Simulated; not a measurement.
# Si2Mg4O8, PBE: a self-consistent calculation at fixed positions

Program: an electronic-structure code (development build), plane waves with its own PAW datasets. The cell is strained, with displaced atoms. It was generated, and needn't be a real material.

## Input

Lengths are in Å, energies in eV and positions fractional. Keys for the starting density, mixing and convergence are left out.

```yaml
crystal:
  lattice:
    - [0.021557, 5.708846, 0.017889]
    - [4.930984, -2.835687, -0.033474]
    - [0.022109, -0.014014, -4.467357]
  atoms:
    - { symbol: Si, position: [0.335131, 0.669388, 0.154254] }
    - { symbol: Si, position: [0.663114, 0.339166, 0.855946] }
    - { symbol: Mg, position: [0.011635, 0.023448, 0.506495] }
    - { symbol: Mg, position: [0.504151, 0.990736, 0.503891] }
    - { symbol: Mg, position: [0.500969, 0.491881, 0.520665] }
    - { symbol: Mg, position: [0.000909, 0.512053, 0.505982] }
    - { symbol: O, position: [0.837529, 0.670407, 0.772682] }
    - { symbol: O, position: [0.17129, 0.342373, 0.212376] }
    - { symbol: O, position: [0.343042, 0.656647, 0.78147] }
    - { symbol: O, position: [0.670863, 0.323761, 0.210985] }
    - { symbol: O, position: [0.357844, 0.164072, 0.773528] }
    - { symbol: O, position: [0.159852, 0.815707, 0.193995] }
    - { symbol: O, position: [0.63498, 0.825831, 0.198166] }
    - { symbol: O, position: [0.822055, 0.162571, 0.775654] }
kpoints:
  mp_grid: { grid: [4, 4, 4], shift: [0.5, 0.0, 0.0] }
magnetization:
  spin_polarized: false
scf:
  occupations: { method: fermi_dirac }
  lower_state_search: "off"
hamiltonian:
  pseudopotentials: { kind: paw }
  xc: pbe
basis:
  ecutwfc: 420
```

## Result

- Free energy: -13514.3588 eV per cell, -965.3113 eV per atom (its zero depends on the PAW datasets)
- Energy extrapolated to zero smearing: -13514.3588 eV per cell
- Valence electrons: 96
- k-points at the start of the run: 32
- Spin: not polarised

Electrons near each atom are the smooth valence density's integral over a sphere (radii in Å: Si 1.40, Mg 1.40, O 0.95). The spheres may overlap, only waves up to 11 Å⁻¹ are summed, and the values aren't ionic charges.

| Atom | Electrons |
|---|---|
| Si 1 | 8.30 |
| Si 2 | 7.70 |
| Mg 3 | 9.50 |
| Mg 4 | 10.37 |
| Mg 5 | 10.36 |
| Mg 6 | 10.24 |
| O 7 | 5.85 |
| O 8 | 5.86 |
| O 9 | 5.92 |
| O 10 | 5.93 |
| O 11 | 5.95 |
| O 12 | 5.86 |
| O 13 | 5.95 |
| O 14 | 5.85 |

Long-wave Fourier components of the smooth valence density, as the integral over the cell of the density times exp(-iG·r), in electrons:

| h k l | d, Å | Re | Im |
|---|---|---|---|
| 1 0 0 | 4.960 | -4.41 | -0.18 |
| 0 1 0 | 4.941 | -3.25 | -0.07 |
| 1 -1 0 | 4.927 | -4.38 | 0.94 |
| 0 0 1 | 4.467 | -20.7 | 2.41 |
| 0 1 1 | 3.330 | 1.44 | 1.44 |
| 1 -1 -1 | 3.327 | -4.04 | -1.79 |
| 1 0 -1 | 3.320 | 1.67 | 1.09 |
| 1 0 1 | 3.318 | -3.93 | -0.86 |
| 0 1 -1 | 3.297 | -2.38 | 1.46 |
| 1 -1 1 | 3.292 | 1.54 | 1.85 |
| 1 1 0 | 2.863 | 1.64 | 0.46 |
| 2 -1 0 | 2.854 | 2.11 | -2.67 |
| 1 -2 0 | 2.844 | 1.42 | 2.83 |
| 2 0 0 | 2.480 | 12.5 | -1.42 |

This state isn't known to be the ground state.
